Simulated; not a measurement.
# Ho2Ni4, PBE: a self-consistent calculation at fixed positions

Program: an electronic-structure code (development build), plane waves with its own PAW datasets. The cell is a known structure type with other elements put in, at an estimated volume. It was generated, and needn't be a real material.

## Input

Lengths are in Å, energies in eV and positions fractional. Keys for the starting density, mixing and convergence are left out.

```yaml
crystal:
  lattice:
    - [0.0, 3.549723, 3.549723]
    - [3.549723, 0.0, 3.549723]
    - [3.549723, 3.549723, 0.0]
  atoms:
    - { symbol: Ho, position: [0.0, 0.0, 0.0] }
    - { symbol: Ho, position: [0.25, 0.25, 0.25] }
    - { symbol: Ni, position: [0.625, 0.625, 0.625] }
    - { symbol: Ni, position: [0.125, 0.625, 0.625] }
    - { symbol: Ni, position: [0.625, 0.625, 0.125] }
    - { symbol: Ni, position: [0.625, 0.125, 0.625] }
kpoints:
  mp_grid: { grid: [5, 5, 5], shift: [0.0, 0.0, 0.0] }
magnetization:
  spin_polarized: false
scf:
  occupations: { method: fermi_dirac }
  lower_state_search: "off"
hamiltonian:
  pseudopotentials: { kind: paw }
  xc: pbe
basis:
  ecutwfc: 420
```

## Result

- Free energy: -45995.2120 eV per cell, -7665.8687 eV per atom (its zero depends on the PAW datasets)
- Energy extrapolated to zero smearing: -45994.4846 eV per cell
- Valence electrons: 114
- k-points at the start of the run: 10
- Spin: not polarised

Electrons near each atom are the smooth valence density's integral over a sphere (radii in Å: Ho 1.40, Ni 1.38). The spheres may overlap, only waves up to 11 Å⁻¹ are summed, and the values aren't ionic charges.

| Atom | Electrons |
|---|---|
| Ho 1 | 19.04 |
| Ho 2 | 19.04 |
| Ni 3 | 17.77 |
| Ni 4 | 17.77 |
| Ni 5 | 17.77 |
| Ni 6 | 17.77 |

Long-wave Fourier components of the smooth valence density, as its integral over the cell times exp(-iG·r), in electrons:

| h k l | d, Å | Re | Im |
|---|---|---|---|
| 0 0 1 | 4.099 | -5.55 | 5.55 |
| 0 1 0 | 4.099 | -5.55 | 5.55 |
| 1 0 0 | 4.099 | -5.55 | 5.55 |
| 1 1 1 | 4.099 | -5.55 | -5.55 |
| 0 1 -1 | 2.510 | 23.6 | 0.00 |
| 1 0 -1 | 2.510 | 23.6 | 0.00 |
| 1 1 2 | 2.510 | 23.6 | 0.00 |
| 1 2 1 | 2.510 | 23.6 | 0.00 |
| 1 -1 0 | 2.510 | 23.6 | 0.00 |
| 2 1 1 | 2.510 | 23.6 | 0.00 |
| 0 1 2 | 2.141 | 25.8 | 25.8 |
| 0 2 1 | 2.141 | 25.8 | 25.8 |
| 1 0 2 | 2.141 | 25.8 | 25.8 |
| 1 1 -1 | 2.141 | 25.8 | -25.8 |

This state isn't known to be the ground state.
